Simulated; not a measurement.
# P2Rb, a composed functional: a self-consistent calculation at fixed positions

Program: an electronic-structure code (development build), plane waves with its own PAW datasets. The cell is a known structure type with other elements put in, at an estimated volume. It was generated, and needn't be a real material.

## Input

Lengths are in Å, energies in eV and positions fractional. Keys for the starting density, mixing and convergence are left out.

```yaml
crystal:
  lattice:
    - [0.0, 3.18771, 3.18771]
    - [3.18771, 0.0, 3.18771]
    - [3.18771, 3.18771, 0.0]
  atoms:
    - { symbol: P, position: [0.25, 0.25, 0.25] }
    - { symbol: P, position: [0.75, 0.75, 0.75] }
    - { symbol: Rb, position: [0.0, 0.0, 0.0] }
kpoints:
  mp_grid: { grid: [5, 5, 5], shift: [0.0, 0.0, 0.0] }
magnetization:
  spin_polarized: false
scf:
  occupations: { method: fermi_dirac }
  lower_state_search: "off"
hamiltonian:
  pseudopotentials: { kind: paw }
  xc: { exchange: pbe, correlation: lda }
basis:
  ecutwfc: 420
```

## Result

- Free energy: -4846.4078 eV per cell, -1615.4693 eV per atom (its zero depends on the PAW datasets)
- Energy extrapolated to zero smearing: -4846.3707 eV per cell
- Valence electrons: 19
- k-points at the start of the run: 10
- Spin: not polarised

Electrons near each atom are the smooth valence density's integral over a sphere (radii in Å: P 1.39, Rb 1.40). The spheres may overlap, only waves up to 11 Å⁻¹ are summed, and the values aren't ionic charges.

| Atom | Electrons |
|---|---|
| P 1 | 4.16 |
| P 2 | 4.16 |
| Rb 3 | 7.86 |

Long-wave Fourier components of the smooth valence density, as its integral over the cell times exp(-iG·r), in electrons:

| h k l | d, Å | Re | Im |
|---|---|---|---|
| 0 0 1 | 3.681 | 5.22 | 0.00 |
| 0 1 0 | 3.681 | 5.22 | 0.00 |
| 1 0 0 | 3.681 | 5.22 | 0.00 |
| 1 1 1 | 3.681 | 5.22 | 0.00 |
| 0 1 1 | 3.188 | 0.56 | 0.00 |
| 1 0 1 | 3.188 | 0.56 | 0.00 |
| 1 1 0 | 3.188 | 0.56 | 0.00 |
| 1 2 1 | 2.254 | 3.90 | 0.00 |
| 2 1 1 | 2.254 | 3.90 | 0.00 |
| 0 1 -1 | 2.254 | 3.90 | 0.00 |
| 1 0 -1 | 2.254 | 3.90 | 0.00 |
| 1 1 2 | 2.254 | 3.90 | 0.00 |
| 1 -1 0 | 2.254 | 3.90 | 0.00 |
| 0 1 2 | 1.922 | 1.65 | 0.00 |

This state isn't known to be the ground state.
